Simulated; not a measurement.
# Tl2IO4LuYSi2Pt2, r2SCAN: a self-consistent calculation at fixed positions

Program: an electronic-structure code (development build), plane waves with its own PAW datasets. The cell is a stack of two films. It was generated, and needn't be a real material.

## Input

Lengths are in Å, energies in eV and positions fractional. Keys for the starting density, mixing and convergence are left out.

```yaml
crystal:
  lattice:
    - [3.765117, -0.013003, 0.062075]
    - [0.013003, -3.866858, 0.084187]
    - [0.234137, -0.317539, 14.652257]
  atoms:
    - { symbol: Tl, position: [0.57314, 0.432735, 0.215411] }
    - { symbol: Tl, position: [0.653366, 0.408329, 0.501395] }
    - { symbol: I, position: [0.067569, 0.946186, 0.07994] }
    - { symbol: O, position: [0.098806, 0.409552, 0.280998] }
    - { symbol: O, position: [0.623326, 0.961936, 0.268399] }
    - { symbol: O, position: [0.077244, 0.43555, 0.442669] }
    - { symbol: O, position: [0.598091, 0.931973, 0.444856] }
    - { symbol: Lu, position: [0.112629, 0.976181, 0.357871] }
    - { symbol: "Y", position: [0.024143, 0.74594, 0.735438] }
    - { symbol: Si, position: [0.488452, 0.115477, 0.824571] }
    - { symbol: Si, position: [0.453724, 0.169377, 0.662095] }
    - { symbol: Pt, position: [0.501435, 0.634706, 0.917602] }
    - { symbol: Pt, position: [0.010039, 0.171205, 0.92162] }
kpoints:
  mp_grid: { grid: [5, 5, 2], shift: [0.5, 0.0, 0.5] }
magnetization:
  spin_polarized: false
scf:
  occupations: { method: fermi_dirac }
  lower_state_search: "off"
hamiltonian:
  pseudopotentials: { kind: paw }
  xc: r2scan
basis:
  ecutwfc: 500
```

## Result

- Free energy: -77673.6358 eV per cell, -5974.8951 eV per atom (its zero depends on the PAW datasets)
- Energy extrapolated to zero smearing: -77673.5836 eV per cell
- Valence electrons: 147
- k-points at the start of the run: 25
- Spin: not polarised

Electrons near each atom are the smooth valence density's integral over a sphere (radii in Å: Tl 1.40, I 1.40, O 0.95, Lu 1.40, Y 1.40, Si 1.40, Pt 1.40). The spheres may overlap, only waves up to 11 Å⁻¹ are summed, and the values aren't ionic charges.

| Atom | Electrons |
|---|---|
| Tl 1 | 11.65 |
| Tl 2 | 12.00 |
| I 3 | 15.22 |
| O 4 | 5.87 |
| O 5 | 5.81 |
| O 6 | 5.91 |
| O 7 | 5.79 |
| Lu 8 | 23.32 |
| Y 9 | 9.06 |
| Si 10 | 4.26 |
| Si 11 | 3.52 |
| Pt 12 | 17.25 |
| Pt 13 | 17.43 |

Long-wave Fourier components of the smooth valence density, as its integral over the cell times exp(-iG·r), in electrons:

| h k l | d, Å | Re | Im |
|---|---|---|---|
| 0 0 1 | 14.636 | 5.81 | -20.9 |
| 0 0 2 | 7.318 | 7.00 | 41.4 |
| 0 0 3 | 4.879 | 7.18 | 6.69 |
| 0 1 0 | 3.864 | 16.1 | -0.57 |
| 0 1 1 | 3.777 | -2.52 | -9.13 |
| 1 0 0 | 3.764 | 17.0 | -8.07 |
| 0 1 -1 | 3.697 | 5.68 | 16.9 |
| 1 0 1 | 3.674 | -3.38 | -9.98 |
| 0 0 4 | 3.659 | -5.67 | 16.5 |
| 1 0 -1 | 3.617 | 8.26 | 3.82 |
| 0 1 2 | 3.480 | 0.42 | 5.13 |
| 1 0 2 | 3.392 | 9.92 | 11.9 |
| 0 1 -2 | 3.357 | -2.22 | -14.0 |
| 1 0 -2 | 3.304 | -9.09 | -4.07 |

This state isn't known to be the ground state.
